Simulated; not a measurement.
# Dy4Ge2As4, a composed functional: a self-consistent calculation at fixed positions

Program: an electronic-structure code (development build), plane waves with its own PAW datasets. The cell is a known structure type with other elements put in, at an estimated volume. It was generated, and needn't be a real material.

## Input

Lengths are in Å, energies in eV and positions fractional. Keys for the starting density, mixing and convergence are left out.

```yaml
crystal:
  lattice:
    - [0.0, 0.0, 6.13445593]
    - [6.22626633, -3.29207093, 3.06722747]
    - [6.22626633, 3.29207093, -3.06722747]
  atoms:
    - { symbol: Dy, position: [0.337, 0.0186, 0.6926] }
    - { symbol: Dy, position: [0.663, 0.9814, 0.3074] }
    - { symbol: Dy, position: [0.163, 0.6926, 0.0186] }
    - { symbol: Dy, position: [0.837, 0.3074, 0.9814] }
    - { symbol: Ge, position: [0.25, 0.5, 0.5] }
    - { symbol: Ge, position: [0.75, 0.5, 0.5] }
    - { symbol: As, position: [0.3269, 0.7761, 0.4299] }
    - { symbol: As, position: [0.6731, 0.2239, 0.5701] }
    - { symbol: As, position: [0.1731, 0.4299, 0.7761] }
    - { symbol: As, position: [0.8269, 0.5701, 0.2239] }
kpoints:
  mp_grid: { grid: [4, 3, 3], shift: [0.5, 0.0, 0.0] }
magnetization:
  spin_polarized: false
scf:
  occupations: { method: fermi_dirac }
  lower_state_search: "off"
hamiltonian:
  pseudopotentials: { kind: paw }
  xc: { exchange: { pbe: 0.26, rpw86: 0.74 }, correlation: pbe }
basis:
  ecutwfc: 420
```

## Result

- Free energy: -70760.7505 eV per cell, -7076.0750 eV per atom (its zero depends on the PAW datasets)
- Energy extrapolated to zero smearing: -70759.1573 eV per cell
- Valence electrons: 168
- k-points at the start of the run: 12
- Spin: not polarised

Electrons near each atom are the smooth valence density's integral over a sphere (radii in Å: Dy 1.40, Ge 1.40, As 1.40). The spheres may overlap, only waves up to 11 Å⁻¹ are summed, and the values aren't ionic charges.

| Atom | Electrons |
|---|---|
| Dy 1 | 17.90 |
| Dy 2 | 17.90 |
| Dy 3 | 17.90 |
| Dy 4 | 17.90 |
| Ge 5 | 13.67 |
| Ge 6 | 13.67 |
| As 7 | 14.35 |
| As 8 | 14.35 |
| As 9 | 14.35 |
| As 10 | 14.35 |

Long-wave Fourier components of the smooth valence density, as its integral over the cell times exp(-iG·r), in electrons:

| h k l | d, Å | Re | Im |
|---|---|---|---|
| 0 1 1 | 6.226 | 23.0 | 0.00 |
| 0 0 1 | 5.821 | -22.5 | 0.00 |
| 0 1 0 | 5.821 | -22.5 | 0.00 |
| 1 2 0 | 3.641 | -8.84 | 0.00 |
| 1 0 -2 | 3.641 | 8.84 | 0.00 |
| 1 1 1 | 3.641 | 8.84 | 0.00 |
| 1 -1 -1 | 3.641 | -8.84 | 0.00 |
| 0 1 2 | 3.511 | -40.0 | 0.00 |
| 0 2 1 | 3.511 | -40.0 | 0.00 |
| 0 1 -1 | 3.292 | -28.8 | 0.00 |
| 0 2 2 | 3.113 | -61.4 | 0.00 |
| 2 1 -1 | 3.067 | 73.1 | 0.00 |
| 0 0 2 | 2.910 | 18.4 | 0.00 |
| 0 2 0 | 2.910 | 18.4 | 0.00 |

This state isn't known to be the ground state.
